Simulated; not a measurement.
# H8Ni2Cd3Cu, PBE: a self-consistent calculation at fixed positions

Program: an electronic-structure code (development build), plane waves with its own PAW datasets. The cell is a crystal's, with a point defect. It was generated, and needn't be a real material.

## Input

Lengths are in Å, energies in eV and positions fractional. Keys for the starting density, mixing and convergence are left out.

```yaml
crystal:
  lattice:
    - [3.413678, 3.35948, 0.025633]
    - [3.427345, -3.373326, -0.001913]
    - [0.367669, -0.02911, -6.776854]
  atoms:
    - { symbol: H, position: [0.267614, 0.274019, 0.519752] }
    - { symbol: H, position: [0.73094, 0.727971, 0.488084] }
    - { symbol: Ni, position: [0.002796, 0.001092, 0.997498] }
    - { symbol: H, position: [0.254502, 0.253804, 0.884095] }
    - { symbol: H, position: [0.742072, 0.751923, 0.115534] }
    - { symbol: H, position: [0.42677, 0.415142, 0.284023] }
    - { symbol: H, position: [0.583951, 0.577102, 0.715832] }
    - { symbol: H, position: [0.224952, 0.775879, 0.001545] }
    - { symbol: H, position: [0.781987, 0.21934, 0.99769] }
    - { symbol: Ni, position: [0.495909, 0.505927, 0.502146] }
    - { symbol: Cd, position: [0.577576, 0.021263, 0.752949] }
    - { symbol: Cu, position: [0.989777, 0.434732, 0.241155] }
    - { symbol: Cd, position: [0.434473, 0.975699, 0.248455] }
    - { symbol: Cd, position: [0.015944, 0.565191, 0.757546] }
kpoints:
  mp_grid: { grid: [4, 4, 3], shift: [0.5, 0.5, 0.0] }
magnetization:
  spin_polarized: false
scf:
  occupations: { method: fermi_dirac }
  lower_state_search: "off"
hamiltonian:
  pseudopotentials: { kind: paw }
  xc: pbe
basis:
  ecutwfc: 420
```

## Result

- Free energy: -43190.5240 eV per cell, -3085.0374 eV per atom (its zero depends on the PAW datasets)
- Energy extrapolated to zero smearing: -43190.4881 eV per cell
- Valence electrons: 123
- k-points at the start of the run: 24
- Spin: not polarised

Electrons near each atom are the smooth valence density's integral over a sphere (radii in Å: H 0.66, Ni 1.38, Cd 1.40, Cu 1.40). The spheres may overlap, only waves up to 11 Å⁻¹ are summed, and the values aren't ionic charges.

| Atom | Electrons |
|---|---|
| H 1 | 0.64 |
| H 2 | 0.64 |
| Ni 3 | 18.02 |
| H 4 | 0.61 |
| H 5 | 0.59 |
| H 6 | 0.63 |
| H 7 | 0.66 |
| H 8 | 0.68 |
| H 9 | 0.69 |
| Ni 10 | 18.08 |
| Cd 11 | 18.69 |
| Cu 12 | 18.09 |
| Cd 13 | 18.66 |
| Cd 14 | 18.69 |

Long-wave Fourier components of the smooth valence density, as its integral over the cell times exp(-iG·r), in electrons:

| h k l | d, Å | Re | Im |
|---|---|---|---|
| 0 0 1 | 6.778 | 3.34 | 0.89 |
| 0 1 0 | 4.804 | 0.94 | 0.72 |
| 1 0 0 | 4.787 | 1.99 | -0.10 |
| 0 1 1 | 3.999 | 22.5 | -0.30 |
| 1 0 1 | 3.966 | 21.8 | 0.22 |
| 1 0 -1 | 3.857 | 42.4 | 0.17 |
| 0 1 -1 | 3.845 | 37.4 | -1.27 |
| 1 1 0 | 3.416 | -22.2 | 0.26 |
| 0 0 2 | 3.389 | -28.1 | -0.08 |
| 1 -1 0 | 3.366 | -24.0 | 2.87 |
| 1 1 1 | 3.115 | -28.0 | 1.79 |
| 1 -1 -1 | 3.025 | -4.47 | -2.50 |
| 1 -1 1 | 3.005 | -2.63 | 0.91 |
| 1 1 -1 | 2.990 | 27.1 | -2.15 |

This state isn't known to be the ground state.
